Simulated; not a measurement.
# ScS, a composed functional: a self-consistent calculation at fixed positions

Program: an electronic-structure code (development build), plane waves with its own PAW datasets. The cell is strained, with displaced atoms. It was generated, and needn't be a real material.

## Input

Lengths are in Å, energies in eV and positions fractional. Keys for the starting density, mixing and convergence are left out.

```yaml
crystal:
  lattice:
    - [-0.034147, 2.496182, 2.589676]
    - [2.681998, -0.082464, 2.637993]
    - [2.612983, 2.475485, -0.013449]
  atoms:
    - { symbol: Sc, position: [0.535018, 0.515392, 0.527952] }
    - { symbol: S, position: [0.052087, 0.959734, 0.968831] }
kpoints:
  mp_grid: { grid: [6, 6, 6], shift: [0.5, 0.0, 0.5] }
magnetization:
  spin_polarized: false
scf:
  occupations: { method: fermi_dirac }
  lower_state_search: "off"
hamiltonian:
  pseudopotentials: { kind: paw }
  xc:
    exchange: { pbe: { weight: 1.0, kappa: 1.132, mu: 0.1775 } }
    correlation: pbesol
basis:
  ecutwfc: 420
```

## Result

- Free energy: -3030.4072 eV per cell, -1515.2036 eV per atom (its zero depends on the PAW datasets)
- Energy extrapolated to zero smearing: -3030.3864 eV per cell
- Valence electrons: 17
- k-points at the start of the run: 108
- Spin: not polarised

Electrons near each atom are the smooth valence density's integral over a sphere (radii in Å: Sc 1.40, S 1.32). The spheres may overlap, only waves up to 11 Å⁻¹ are summed, and the values aren't ionic charges.

| Atom | Electrons |
|---|---|
| Sc 1 | 9.79 |
| S 2 | 5.59 |

Long-wave Fourier components of the smooth valence density, as its integral over the cell times exp(-iG·r), in electrons:

| h k l | d, Å | Re | Im |
|---|---|---|---|
| 0 1 0 | 3.082 | -3.76 | 1.37 |
| 1 0 0 | 3.006 | -3.66 | 0.51 |
| 0 0 1 | 2.976 | -3.63 | 1.65 |
| 1 1 1 | 2.952 | -2.95 | 3.34 |
| 0 1 1 | 2.663 | 7.39 | -0.64 |
| 1 1 0 | 2.620 | 7.37 | -1.91 |
| 1 0 1 | 2.525 | 6.79 | -2.31 |
| 1 2 1 | 1.879 | 3.66 | -1.84 |
| 1 -1 0 | 1.869 | 4.10 | -0.76 |
| 1 0 -1 | 1.856 | 4.11 | -0.44 |
| 0 1 -1 | 1.840 | 4.10 | 0.31 |
| 1 1 2 | 1.797 | 3.12 | -1.99 |
| 2 1 1 | 1.797 | 3.06 | -2.35 |
| 0 2 1 | 1.623 | -2.63 | 1.08 |

This state isn't known to be the ground state.
